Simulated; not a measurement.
# Sr4Zn2N4, a composed functional: a self-consistent calculation at fixed positions

Program: an electronic-structure code (development build), plane waves with its own PAW datasets. The cell is strained, with displaced atoms. It was generated, and needn't be a real material.

## Input

Lengths are in Å, energies in eV and positions fractional. Keys for the starting density, mixing and convergence are left out.

```yaml
crystal:
  lattice:
    - [-0.033754, 7.761425, 0.012341]
    - [3.957184, -0.016877, -0.011727]
    - [1.98982, 1.92157, -6.5414]
  atoms:
    - { symbol: Sr, position: [0.161014, 0.347015, 0.321796] }
    - { symbol: Sr, position: [0.673473, 0.363485, 0.305199] }
    - { symbol: Sr, position: [0.334813, 0.659651, 0.685352] }
    - { symbol: Sr, position: [0.829183, 0.638442, 0.699116] }
    - { symbol: Zn, position: [0.993765, 0.00625, 0.004384] }
    - { symbol: Zn, position: [0.497369, 0.01659, 0.966348] }
    - { symbol: "N", position: [0.080499, 0.130876, 0.680721] }
    - { symbol: "N", position: [0.57786, 0.141715, 0.703282] }
    - { symbol: "N", position: [0.432872, 0.891577, 0.297384] }
    - { symbol: "N", position: [0.926893, 0.860953, 0.286901] }
kpoints:
  mp_grid: { grid: [3, 5, 3], shift: [0.0, 0.5, 0.5] }
magnetization:
  spin_polarized: false
scf:
  occupations: { method: fermi_dirac, width: 0.0189 }
  lower_state_search: "off"
hamiltonian:
  pseudopotentials: { kind: paw }
  xc: { exchange: { rpw86: 0.66, b88: 0.34 }, correlation: pbe }
basis:
  ecutwfc: 420
```

## Result

- Free energy: -22531.3864 eV per cell, -2253.1386 eV per atom (its zero depends on the PAW datasets)
- Energy extrapolated to zero smearing: -22531.3864 eV per cell
- Valence electrons: 84
- k-points at the start of the run: 23
- Spin: not polarised

Electrons near each atom are the smooth valence density's integral over a sphere (radii in Å: Sr 1.40, Zn 1.40, N 1.02). The spheres may overlap, only waves up to 11 Å⁻¹ are summed, and the values aren't ionic charges.

| Atom | Electrons |
|---|---|
| Sr 1 | 8.13 |
| Sr 2 | 8.09 |
| Sr 3 | 8.10 |
| Sr 4 | 8.06 |
| Zn 5 | 11.59 |
| Zn 6 | 11.84 |
| N 7 | 4.66 |
| N 8 | 4.84 |
| N 9 | 4.60 |
| N 10 | 4.73 |

Long-wave Fourier components of the smooth valence density, as the integral over the cell of the density times exp(-iG·r), in electrons:

| h k l | d, Å | Re | Im |
|---|---|---|---|
| 1 0 0 | 7.447 | 0.17 | 0.77 |
| 0 0 1 | 6.538 | 3.40 | 1.83 |
| 1 0 1 | 5.788 | 0.19 | -1.46 |
| 1 0 -1 | 4.344 | -0.53 | 4.39 |
| 0 1 1 | 3.794 | 14.6 | 0.90 |
| 0 1 0 | 3.781 | 15.9 | -1.67 |
| 2 0 0 | 3.723 | 16.5 | 0.42 |
| 2 0 1 | 3.717 | 13.9 | 2.89 |
| 1 -1 0 | 3.502 | -0.40 | -1.50 |
| 1 1 1 | 3.484 | 0.36 | 0.68 |
| 1 0 2 | 3.362 | 0.97 | -5.95 |
| 1 -1 -1 | 3.286 | -0.03 | 1.34 |
| 0 0 2 | 3.269 | -10.7 | 2.41 |
| 1 1 0 | 3.254 | -0.60 | -0.62 |

This state isn't known to be the ground state.
